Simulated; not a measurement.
# Hg2I2O12H6As, PBE: a self-consistent calculation at fixed positions

Program: an electronic-structure code (development build), plane waves with its own PAW datasets. The cell is a crystal's, with a point defect. It was generated, and needn't be a real material.

## Input

Lengths are in Å, energies in eV and positions fractional. Keys for the starting density, mixing and convergence are left out.

```yaml
crystal:
  lattice:
    - [7.471377, -4.861937, 0.10871]
    - [2.380721, 4.828382, 0.026741]
    - [1.411622, 1.983139, 5.190672]
  atoms:
    - { symbol: Hg, position: [0.004721, 0.99294, 0.009349] }
    - { symbol: Hg, position: [0.490395, 0.506812, 0.992464] }
    - { symbol: I, position: [0.263117, 0.784941, 0.487637] }
    - { symbol: I, position: [0.759823, 0.278131, 0.474491] }
    - { symbol: O, position: [0.399279, 0.810008, 0.740979] }
    - { symbol: O, position: [0.887382, 0.344153, 0.733728] }
    - { symbol: O, position: [0.272315, 0.141968, 0.338355] }
    - { symbol: O, position: [0.767102, 0.662355, 0.31783] }
    - { symbol: O, position: [0.250401, 0.381843, 0.661411] }
    - { symbol: O, position: [0.74709, 0.890791, 0.664495] }
    - { symbol: H, position: [0.341042, 0.496153, 0.703157] }
    - { symbol: H, position: [0.856207, 0.982106, 0.687456] }
    - { symbol: O, position: [0.133928, 0.699068, 0.242011] }
    - { symbol: O, position: [0.637809, 0.230224, 0.24111] }
    - { symbol: O, position: [0.436601, 0.772684, 0.273822] }
    - { symbol: O, position: [0.93357, 0.270316, 0.288696] }
    - { symbol: H, position: [0.459508, 0.734123, 0.450189] }
    - { symbol: H, position: [0.963219, 0.244654, 0.44559] }
    - { symbol: O, position: [0.081927, 0.768894, 0.694316] }
    - { symbol: O, position: [0.57852, 0.238954, 0.685979] }
    - { symbol: H, position: [0.104457, 0.667671, 0.878233] }
    - { symbol: H, position: [0.613783, 0.174484, 0.874906] }
    - { symbol: As, position: [0.309081, 0.906103, 0.97536] }
kpoints:
  mp_grid: { grid: [2, 4, 4], shift: [0.5, 0.5, 0.5] }
magnetization:
  spin_polarized: false
scf:
  occupations: { method: fermi_dirac, width: 0.0383 }
  lower_state_search: "off"
hamiltonian:
  pseudopotentials: { kind: paw }
  xc: pbe
total_charge: -2
basis:
  ecutwfc: 420
```

## Result

- Free energy: -54360.1585 eV per cell, -2363.4852 eV per atom (its zero depends on the PAW datasets)
- Energy extrapolated to zero smearing: -54360.1464 eV per cell
- Valence electrons: 169
- k-points at the start of the run: 16
- Spin: not polarised

Electrons near each atom are the smooth valence density's integral over a sphere (radii in Å: Hg 1.40, I 1.40, O 0.95, H 0.66, As 1.40). The spheres may overlap, only waves up to 11 Å⁻¹ are summed, and the values aren't ionic charges.

| Atom | Electrons |
|---|---|
| Hg 1 | 18.67 |
| Hg 2 | 18.85 |
| I 3 | 16.89 |
| I 4 | 16.84 |
| O 5 | 5.95 |
| O 6 | 5.60 |
| O 7 | 5.85 |
| O 8 | 5.70 |
| O 9 | 5.85 |
| O 10 | 5.85 |
| H 11 | 1.00 |
| H 12 | 0.90 |
| O 13 | 5.76 |
| O 14 | 5.79 |
| O 15 | 5.99 |
| O 16 | 6.02 |
| H 17 | 1.11 |
| H 18 | 1.31 |
| O 19 | 5.90 |
| O 20 | 5.86 |
| H 21 | 0.99 |
| H 22 | 0.85 |
| As 23 | 14.70 |

Long-wave Fourier components of the smooth valence density, as its integral over the cell times exp(-iG·r), in electrons:

| h k l | d, Å | Re | Im |
|---|---|---|---|
| 1 0 0 | 8.818 | -5.84 | -14.3 |
| 0 0 1 | 5.173 | 0.79 | -0.35 |
| 0 1 0 | 4.825 | 10.6 | 8.59 |
| 0 1 1 | 4.671 | 6.69 | 10.0 |
| 1 0 1 | 4.643 | -1.07 | -14.8 |
| 1 -1 0 | 4.516 | -18.6 | -8.13 |
| 2 0 0 | 4.409 | -8.67 | 14.4 |
| 1 0 -1 | 4.300 | -7.32 | -9.67 |
| 1 -1 -1 | 4.234 | 44.9 | -5.69 |
| 1 1 1 | 4.028 | 2.98 | -5.97 |
| 1 1 0 | 3.997 | 56.7 | -16.0 |
| 2 -1 0 | 3.517 | -2.31 | 5.48 |
| 2 0 1 | 3.511 | 43.8 | 5.00 |
| 2 -1 -1 | 3.307 | -2.97 | 7.87 |

This state isn't known to be the ground state.
